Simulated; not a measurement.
# SnRh, a composed functional: a self-consistent calculation at fixed positions

Program: an electronic-structure code (development build), plane waves with its own PAW datasets. The cell is a known structure type with other elements put in, at an estimated volume. It was generated, and needn't be a real material.

## Input

Lengths are in Å, energies in eV and positions fractional. Keys for the starting density, mixing and convergence are left out.

```yaml
crystal:
  lattice:
    - [3.28626243, 0.0, 0.0]
    - [0.0, 3.28626243, 0.0]
    - [0.0, 0.0, 3.28626243]
  atoms:
    - { symbol: Sn, position: [0.0, 0.0, 0.0] }
    - { symbol: Rh, position: [0.5, 0.5, 0.5], spin: 1.0 }
kpoints:
  mp_grid: { grid: [6, 6, 6], shift: [0, 0, 0] }
magnetization:
  spin_polarized: true
scf:
  occupations: { method: fermi_dirac }
hamiltonian:
  pseudopotentials: { kind: paw }
  xc: { exchange: pbesol, correlation: pbesol, exx: { coeff: 0.17 } }
basis:
  ecutwfc: 420
```

## Result

- Free energy: -12319.1075 eV per cell, -6159.5537 eV per atom (its zero depends on the PAW datasets)
- Energy extrapolated to zero smearing: -12319.0977 eV per cell
- Valence electrons: 31
- k-points at the start of the run: 20
- Spin: collinear, with every site's spin moment under 0.01 μB

Electrons near each atom are the smooth valence density's integral over a sphere (radii in Å: Sn 1.40, Rh 1.40). The spheres may overlap, only waves up to 11 Å⁻¹ are summed, and the values aren't ionic charges.

| Atom | Electrons |
|---|---|
| Sn 1 | 12.28 |
| Rh 2 | 16.28 |

Long-wave Fourier components of the smooth valence density, as the integral over the cell of the density times exp(-iG·r), in electrons:

| h k l | d, Å | Re | Im |
|---|---|---|---|
| 0 0 1 | 3.286 | -2.82 | 0.00 |
| 0 1 0 | 3.286 | -2.82 | 0.00 |
| 1 0 0 | 3.286 | -2.82 | 0.00 |
| 0 1 1 | 2.324 | 14.5 | 0.00 |
| 0 1 -1 | 2.324 | 14.5 | 0.00 |
| 1 0 1 | 2.324 | 14.5 | 0.00 |
| 1 0 -1 | 2.324 | 14.5 | 0.00 |
| 1 1 0 | 2.324 | 14.5 | 0.00 |
| 1 -1 0 | 2.324 | 14.5 | 0.00 |
| 1 1 1 | 1.897 | -1.25 | 0.00 |
| 1 1 -1 | 1.897 | -1.25 | 0.00 |
| 1 -1 1 | 1.897 | -1.25 | 0.00 |
| 1 -1 -1 | 1.897 | -1.25 | 0.00 |
| 0 0 2 | 1.643 | 8.58 | 0.00 |

This state isn't known to be the ground state.
